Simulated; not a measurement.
# Cs2TiCl6Na, revPBE: a self-consistent calculation at fixed positions

Program: an electronic-structure code (development build), plane waves with its own PAW datasets. The cell is a known structure type with other elements put in, then strained and with its atoms displaced. It was generated, and needn't be a real material.

## Input

Lengths are in Å, energies in eV and positions fractional. Keys for the starting density, mixing and convergence are left out.

```yaml
crystal:
  lattice:
    - [0.062046, 5.603926, 5.190342]
    - [5.393238, 0.227252, 5.025136]
    - [5.493813, 5.539295, 0.126676]
  atoms:
    - { symbol: Cs, position: [0.74208, 0.77265, 0.759997] }
    - { symbol: Cs, position: [0.269562, 0.228089, 0.253912] }
    - { symbol: Ti, position: [0.497097, 0.518887, 0.491156] }
    - { symbol: Cl, position: [0.265609, 0.752236, 0.727064] }
    - { symbol: Cl, position: [0.725571, 0.2596, 0.740333] }
    - { symbol: Cl, position: [0.733088, 0.272709, 0.248478] }
    - { symbol: Cl, position: [0.271068, 0.740685, 0.264031] }
    - { symbol: Cl, position: [0.742319, 0.737457, 0.270345] }
    - { symbol: Cl, position: [0.282623, 0.246584, 0.731982] }
    - { symbol: Na, position: [0.018727, 0.987909, 0.973452] }
kpoints:
  mp_grid: { grid: [3, 3, 3], shift: [0.0, 0.0, 0.0] }
magnetization:
  spin_polarized: false
scf:
  occupations: { method: fermi_dirac }
  lower_state_search: "off"
hamiltonian:
  pseudopotentials: { kind: paw }
  xc: revpbe
basis:
  ecutwfc: 420
```

## Result

- Free energy: -21857.5497 eV per cell, -2185.7550 eV per atom (its zero depends on the PAW datasets)
- Energy extrapolated to zero smearing: -21857.4197 eV per cell
- Valence electrons: 81
- k-points at the start of the run: 14
- Spin: not polarised

Electrons near each atom are the smooth valence density's integral over a sphere (radii in Å: Cs 1.40, Ti 1.40, Cl 1.28, Na 1.40). The spheres may overlap, only waves up to 11 Å⁻¹ are summed, and the values aren't ionic charges.

| Atom | Electrons |
|---|---|
| Cs 1 | 6.70 |
| Cs 2 | 6.70 |
| Ti 3 | 10.66 |
| Cl 4 | 6.25 |
| Cl 5 | 6.23 |
| Cl 6 | 6.22 |
| Cl 7 | 6.24 |
| Cl 8 | 6.28 |
| Cl 9 | 6.26 |
| Na 10 | 8.26 |

Long-wave Fourier components of the smooth valence density, as its integral over the cell times exp(-iG·r), in electrons:

| h k l | d, Å | Re | Im |
|---|---|---|---|
| 1 1 1 | 6.270 | -5.92 | 1.52 |
| 1 0 0 | 6.185 | -7.87 | -0.95 |
| 0 0 1 | 6.069 | -5.13 | 0.74 |
| 0 1 0 | 5.924 | -2.05 | 1.74 |
| 1 0 1 | 5.450 | 17.1 | 2.10 |
| 0 1 1 | 5.410 | 16.8 | 2.17 |
| 1 1 0 | 5.039 | 16.8 | -1.25 |
| 1 1 2 | 3.899 | 15.1 | 0.07 |
| 2 1 1 | 3.807 | 15.6 | -0.17 |
| 1 -1 0 | 3.783 | 14.7 | -2.57 |
| 1 0 -1 | 3.703 | 14.9 | -0.78 |
| 1 2 1 | 3.672 | 14.2 | -0.11 |
| 0 1 -1 | 3.601 | 14.4 | -3.72 |
| 2 1 2 | 3.338 | 1.82 | 0.98 |

This state isn't known to be the ground state.
